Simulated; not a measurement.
# O4As4H4Hg4, r2SCAN: a self-consistent calculation at fixed positions

Program: an electronic-structure code (development build), plane waves with its own PAW datasets. The cell is a known structure type with other elements put in, at an estimated volume. It was generated, and needn't be a real material.

## Input

Lengths are in Å, energies in eV and positions fractional. Keys for the starting density, mixing and convergence are left out.

```yaml
crystal:
  lattice:
    - [5.273948, 0.0, 0.0]
    - [0.0, 6.290907, 0.0]
    - [0.0, 0.0, 7.286613]
  atoms:
    - { symbol: O, position: [0.5348, 0.0965, 0.1222] }
    - { symbol: O, position: [0.9652, 0.9035, 0.6222] }
    - { symbol: O, position: [0.0348, 0.4035, 0.8778] }
    - { symbol: O, position: [0.4652, 0.5965, 0.3778] }
    - { symbol: As, position: [0.4099, 0.1076, 0.6233] }
    - { symbol: As, position: [0.0901, 0.8924, 0.1233] }
    - { symbol: As, position: [0.9099, 0.3924, 0.3767] }
    - { symbol: As, position: [0.5901, 0.6076, 0.8767] }
    - { symbol: H, position: [0.3565, 0.0076, 0.1305] }
    - { symbol: H, position: [0.1435, 0.9924, 0.6305] }
    - { symbol: H, position: [0.8565, 0.4924, 0.8695] }
    - { symbol: H, position: [0.6435, 0.5076, 0.3695] }
    - { symbol: Hg, position: [0.2459, 0.5066, 0.6159] }
    - { symbol: Hg, position: [0.2541, 0.4934, 0.1159] }
    - { symbol: Hg, position: [0.7459, 0.9934, 0.3841] }
    - { symbol: Hg, position: [0.7541, 0.0066, 0.8841] }
kpoints:
  mp_grid: { grid: [4, 3, 3], shift: [0.0, 0.0, 0.5] }
magnetization:
  spin_polarized: false
scf:
  occupations: { method: gaussian, width: 0.0387 }
  lower_state_search: "off"
hamiltonian:
  pseudopotentials: { kind: paw }
  xc: r2scan
basis:
  ecutwfc: 500
```

## Result

- Free energy: -77092.9990 eV per cell, -4818.3124 eV per atom (its zero depends on the PAW datasets)
- Energy extrapolated to zero smearing: -77092.9948 eV per cell
- Valence electrons: 168
- k-points at the start of the run: 12
- Spin: not polarised

Electrons near each atom are the smooth valence density's integral over a sphere (radii in Å: O 0.95, As 1.40, H 0.66, Hg 1.40). The spheres may overlap, only waves up to 11 Å⁻¹ are summed, and the values aren't ionic charges.

| Atom | Electrons |
|---|---|
| O 1 | 5.68 |
| O 2 | 5.68 |
| O 3 | 5.68 |
| O 4 | 5.68 |
| As 5 | 14.09 |
| As 6 | 14.09 |
| As 7 | 14.09 |
| As 8 | 14.09 |
| H 9 | 0.93 |
| H 10 | 0.93 |
| H 11 | 0.93 |
| H 12 | 0.93 |
| Hg 13 | 18.66 |
| Hg 14 | 18.66 |
| Hg 15 | 18.66 |
| Hg 16 | 18.66 |

Long-wave Fourier components of the smooth valence density, as its integral over the cell times exp(-iG·r), in electrons:

| h k l | d, Å | Re | Im |
|---|---|---|---|
| 0 1 1 | 4.762 | 0.00 | 11.5 |
| 0 1 -1 | 4.762 | 0.00 | 11.5 |
| 1 0 1 | 4.272 | 0.00 | -11.9 |
| 1 0 -1 | 4.272 | 0.00 | 11.9 |
| 1 1 0 | 4.042 | 0.00 | 42.2 |
| 1 -1 0 | 4.042 | 0.00 | 42.2 |
| 0 0 2 | 3.643 | 7.92 | 0.00 |
| 1 1 1 | 3.534 | 9.55 | -10.4 |
| 1 1 -1 | 3.534 | 9.55 | 10.4 |
| 1 -1 1 | 3.534 | 9.55 | 10.4 |
| 1 -1 -1 | 3.534 | 9.55 | -10.4 |
| 0 1 2 | 3.153 | 0.00 | 1.88 |
| 0 1 -2 | 3.153 | 0.00 | -1.88 |
| 0 2 0 | 3.146 | 69.2 | 0.00 |

This state isn't known to be the ground state.
